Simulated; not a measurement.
# SrHfO3, PBEsol with spin-orbit coupling: a self-consistent calculation at fixed positions

Program: an electronic-structure code (development build), plane waves with its own PAW datasets. The cell is strained, with displaced atoms. It was generated, and needn't be a real material.

## Input

Lengths are in Å, energies in eV and positions fractional. Keys for the starting density, mixing and convergence are left out.

```yaml
crystal:
  lattice:
    - [4.025122, -0.011334, -0.05795]
    - [-0.011334, 4.132471, 0.010017]
    - [-0.05795, 0.010017, 3.870556]
  atoms:
    - { symbol: Sr, position: [0.014642, 0.022121, 0.045581] }
    - { symbol: Hf, position: [0.497139, 0.447217, 0.497328] }
    - { symbol: O, position: [0.533255, 0.501363, 0.019888] }
    - { symbol: O, position: [0.988819, 0.472846, 0.447092] }
    - { symbol: O, position: [0.488733, 0.001874, 0.471136] }
kpoints:
  mp_grid: { grid: [5, 4, 5], shift: [0.0, 0.0, 0.0] }
magnetization:
  noncollinear: true
  spin_orbit: true
scf:
  occupations: { method: cold, width: 0.1538 }
hamiltonian:
  pseudopotentials: { kind: paw_fr }
  xc: pbesol
basis:
  ecutwfc: 420
```

## Result

- Free energy: -20799.6049 eV per cell, -4159.9210 eV per atom (its zero depends on the PAW datasets)
- Energy extrapolated to zero smearing: -20799.6049 eV per cell
- Valence electrons: 54
- k-points at the start of the run: 51
- Spin: spinor wavefunctions, with every site's spin moment under 0.01 μB

Electrons near each atom are the smooth valence density's integral over a sphere (radii in Å: Sr 1.40, Hf 1.40, O 0.95). The spheres may overlap, only waves up to 11 Å⁻¹ are summed, and the values aren't ionic charges.

| Atom | Electrons |
|---|---|
| Sr 1 | 8.10 |
| Hf 2 | 25.29 |
| O 3 | 5.86 |
| O 4 | 5.80 |
| O 5 | 5.82 |

Long-wave Fourier components of the smooth valence density, as its integral over the cell times exp(-iG·r), in electrons:

| h k l | d, Å | Re | Im |
|---|---|---|---|
| 0 1 0 | 4.132 | -18.4 | -8.49 |
| 1 0 0 | 4.024 | -19.2 | 0.14 |
| 0 0 1 | 3.869 | -19.0 | -5.33 |
| 1 -1 0 | 2.891 | 16.1 | -5.85 |
| 1 1 0 | 2.875 | 15.8 | 2.53 |
| 0 1 1 | 2.831 | 14.9 | 5.90 |
| 1 0 -1 | 2.831 | 16.7 | 1.90 |
| 0 1 -1 | 2.818 | 15.8 | 5.47 |
| 1 0 1 | 2.749 | 16.4 | -0.17 |
| 1 -1 -1 | 2.344 | 0.18 | 3.54 |
| 1 1 -1 | 2.327 | 0.65 | -5.64 |
| 1 -1 1 | 2.289 | -0.05 | 4.03 |
| 1 1 1 | 2.289 | -0.52 | -4.97 |
| 0 2 0 | 2.066 | 21.8 | 8.04 |

This state isn't known to be the ground state.
